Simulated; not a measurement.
# MnCl2, HSE06: a self-consistent calculation at fixed positions

Program: an electronic-structure code (development build), plane waves with its own PAW datasets. The cell is a known structure type with other elements put in, then strained and with its atoms displaced. It was generated, and needn't be a real material.

## Input

Lengths are in Å, energies in eV and positions fractional. Keys for the starting density, mixing and convergence are left out.

```yaml
crystal:
  lattice:
    - [3.759464, -0.011731, 0.011875]
    - [-1.889891, 3.288948, -0.015975]
    - [0.025686, -2.207179, 6.110954]
  atoms:
    - { symbol: Mn, position: [0.036863, 0.030484, 0.989637], spin: 4.5 }
    - { symbol: Cl, position: [0.330065, 0.496966, 0.757418] }
    - { symbol: Cl, position: [0.74855, 0.484993, 0.242252] }
kpoints:
  mp_grid: { grid: [3, 4, 2], shift: [0, 0, 0] }
magnetization:
  spin_polarized: true
scf:
  occupations: { method: fermi_dirac }
hamiltonian:
  pseudopotentials: { kind: paw }
  xc: hse06
basis:
  ecutwfc: 420
```

## Result

The hybrid ran on the mesh above. Its free energy and density were then corrected to a 6×6×3 mesh, by adding the change that a PBE run showed between the two meshes.

- Free energy: -6062.8731 eV per cell, -2020.9577 eV per atom (its zero depends on the PAW datasets)
- Valence electrons: 29
- k-points at the start of the run: 14
- Spin: collinear
- Total spin moment of the cell: about 5.0 μB

Electrons near each atom are the smooth valence density's integral over a sphere (radii in Å: Mn 1.40, Cl 1.28). The spheres may overlap, only waves up to 11 Å⁻¹ are summed, and the values aren't ionic charges. The spin moments are the program's own, from other spheres that don't overlap.

| Atom | Electrons | Spin moment, μB |
|---|---|---|
| Mn 1 | 13.71 | 4.51 |
| Cl 2 | 6.25 | 0.07 |
| Cl 3 | 6.22 | 0.07 |

Long-wave Fourier components of the smooth valence density, as the integral over the cell of the density times exp(-iG·r), in electrons:

| h k l | d, Å | Re | Im |
|---|---|---|---|
| 0 0 1 | 6.104 | 13.8 | 0.83 |
| 0 1 -1 | 3.235 | 10.2 | -2.72 |
| 1 -1 0 | 3.216 | 12.2 | -0.92 |
| 1 0 0 | 3.205 | 8.41 | -1.95 |
| 1 -1 1 | 3.089 | 3.71 | 2.39 |
| 0 1 0 | 3.084 | 2.93 | -2.43 |
| 1 0 -1 | 3.064 | 3.03 | -1.29 |
| 0 0 2 | 3.052 | 3.17 | 1.35 |
| 0 1 -2 | 2.676 | 14.9 | -2.73 |
| 1 0 1 | 2.655 | 14.7 | -2.91 |
| 1 -1 -1 | 2.651 | 14.9 | -2.71 |
| 1 -1 2 | 2.450 | 7.45 | 1.32 |
| 0 1 1 | 2.437 | 8.40 | -1.19 |
| 1 0 -2 | 2.430 | 9.05 | -3.35 |

This state isn't known to be the ground state. The atoms' spin moments are those before the correction to the finer mesh.
